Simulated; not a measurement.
# Ga6Nd2, PBE: a self-consistent calculation at fixed positions

Program: an electronic-structure code (development build), plane waves with its own PAW datasets. The cell matches entry 1522433 of the Crystallography Open Database, at 1.037 times its volume per atom.

## Input

Lengths are in Å, energies in eV and positions fractional. Keys for the starting density, mixing and convergence are left out.

```yaml
crystal:
  lattice:
    - [9.4666938, 0.0, 0.0]
    - [0.0, 4.7333469, 0.0]
    - [0.0, 0.0, 4.7333469]
  atoms:
    - { symbol: Ga, position: [0.0, 0.5, 0.5] }
    - { symbol: Ga, position: [0.5, 0.5, 0.5] }
    - { symbol: Ga, position: [0.25, 0.0, 0.5] }
    - { symbol: Ga, position: [0.75, 0.0, 0.5] }
    - { symbol: Ga, position: [0.25, 0.5, 0.0] }
    - { symbol: Ga, position: [0.75, 0.5, 0.0] }
    - { symbol: Nd, position: [0.0, 0.0, 0.0], spin: 3.0 }
    - { symbol: Nd, position: [0.5, 0.0, 0.0], spin: -3.0 }
kpoints:
  mp_grid: { grid: [2, 4, 4], shift: [0.5, 0.5, 0.5] }
magnetization:
  spin_polarized: true
scf:
  occupations: { method: fermi_dirac }
hamiltonian:
  pseudopotentials: { kind: paw }
  xc: pbe
basis:
  ecutwfc: 420
```

## Result

- Free energy: -37362.5298 eV per cell, -4670.3162 eV per atom (its zero depends on the PAW datasets)
- Energy extrapolated to zero smearing: -37362.3286 eV per cell
- Valence electrons: 106
- k-points at the start of the run: 16 (the crystal's symmetry wasn't imposed)
- Spin: collinear
- Total spin moment of the cell: about 0.0 μB

Electrons near each atom are the smooth valence density's integral over a sphere (radii in Å: Ga 1.40, Nd 1.40). The spheres may overlap, only waves up to 11 Å⁻¹ are summed, and the values aren't ionic charges. The spin moments are the program's own, from other spheres that don't overlap.

| Atom | Electrons | Spin moment, μB |
|---|---|---|
| Ga 1 | 11.71 | 0.04 |
| Ga 2 | 11.71 | -0.04 |
| Ga 3 | 11.71 | 0.00 |
| Ga 4 | 11.71 | 0.00 |
| Ga 5 | 11.71 | 0.00 |
| Ga 6 | 11.71 | 0.00 |
| Nd 7 | 11.54 | 3.41 |
| Nd 8 | 11.54 | -3.41 |

Long-wave Fourier components of the smooth valence density, as its integral over the cell times exp(-iG·r), in electrons:

| h k l | d, Å | Re | Im |
|---|---|---|---|
| 0 0 1 | 4.733 | -2.07 | 0.00 |
| 0 1 0 | 4.733 | -2.07 | 0.00 |
| 2 0 0 | 4.733 | -2.07 | 0.00 |
| 0 1 1 | 3.347 | -4.38 | 0.00 |
| 0 1 -1 | 3.347 | -4.39 | 0.00 |
| 2 0 1 | 3.347 | -4.38 | 0.00 |
| 2 0 -1 | 3.347 | -4.39 | 0.00 |
| 2 1 0 | 3.347 | -4.38 | 0.00 |
| 2 -1 0 | 3.347 | -4.39 | 0.00 |
| 2 1 1 | 2.733 | 62.9 | 0.00 |
| 2 1 -1 | 2.733 | 62.9 | 0.00 |
| 2 -1 1 | 2.733 | 62.9 | 0.00 |
| 2 -1 -1 | 2.733 | 62.9 | 0.00 |
| 0 0 2 | 2.367 | 56.2 | 0.00 |

This state isn't known to be the ground state. An open f shell has many self-consistent states, and a run often ends in a higher one.
